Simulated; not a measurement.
# O2SeNd2, PBEsol: a self-consistent calculation at fixed positions

Program: an electronic-structure code (development build), plane waves with its own PAW datasets. The cell is a known structure type with other elements put in, at an estimated volume. It was generated, and needn't be a real material.

## Input

Lengths are in Å, energies in eV and positions fractional. Keys for the starting density, mixing and convergence are left out.

```yaml
crystal:
  lattice:
    - [4.011622, 0.0, 0.0]
    - [-2.005811, 3.47417, 0.0]
    - [0.0, 0.0, 6.902918]
  atoms:
    - { symbol: O, position: [0.3333, 0.6667, 0.64] }
    - { symbol: O, position: [0.6667, 0.3333, 0.36] }
    - { symbol: Se, position: [0.0, 0.0, 0.0] }
    - { symbol: Nd, position: [0.3333, 0.6667, 0.29] }
    - { symbol: Nd, position: [0.6667, 0.3333, 0.71] }
kpoints:
  mp_grid: { grid: [5, 5, 3], shift: [0.0, 0.0, 0.5] }
magnetization:
  spin_polarized: false
scf:
  occupations: { method: fermi_dirac }
  lower_state_search: "off"
hamiltonian:
  pseudopotentials: { kind: paw }
  xc: pbesol
basis:
  ecutwfc: 420
```

## Result

- Free energy: -21024.2124 eV per cell, -4204.8425 eV per atom (its zero depends on the PAW datasets)
- Energy extrapolated to zero smearing: -21023.6539 eV per cell
- Valence electrons: 56
- k-points at the start of the run: 24
- Spin: not polarised

Electrons near each atom are the smooth valence density's integral over a sphere (radii in Å: O 0.95, Se 1.40, Nd 1.40). The spheres may overlap, only waves up to 11 Å⁻¹ are summed, and the values aren't ionic charges.

| Atom | Electrons |
|---|---|
| O 1 | 5.63 |
| O 2 | 5.63 |
| Se 3 | 15.05 |
| Nd 4 | 11.56 |
| Nd 5 | 11.56 |

Long-wave Fourier components of the smooth valence density, as its integral over the cell times exp(-iG·r), in electrons:

| h k l | d, Å | Re | Im |
|---|---|---|---|
| 0 0 1 | 6.903 | 1.67 | 0.00 |
| 1 0 0 | 3.474 | -0.74 | 0.00 |
| 0 1 0 | 3.474 | -0.74 | 0.00 |
| 1 -1 0 | 3.474 | -0.75 | 0.00 |
| 0 0 2 | 3.451 | -3.38 | 0.00 |
| 1 0 1 | 3.103 | 10.6 | 0.00 |
| 1 0 -1 | 3.103 | 21.1 | 0.00 |
| 0 1 1 | 3.103 | 21.1 | 0.00 |
| 0 1 -1 | 3.103 | 10.6 | 0.00 |
| 1 -1 1 | 3.103 | 21.1 | 0.00 |
| 1 -1 -1 | 3.103 | 10.6 | 0.00 |
| 0 1 2 | 2.449 | 16.7 | 0.00 |
| 0 1 -2 | 2.449 | 11.9 | 0.00 |
| 1 0 2 | 2.449 | 11.9 | 0.00 |

This state isn't known to be the ground state.
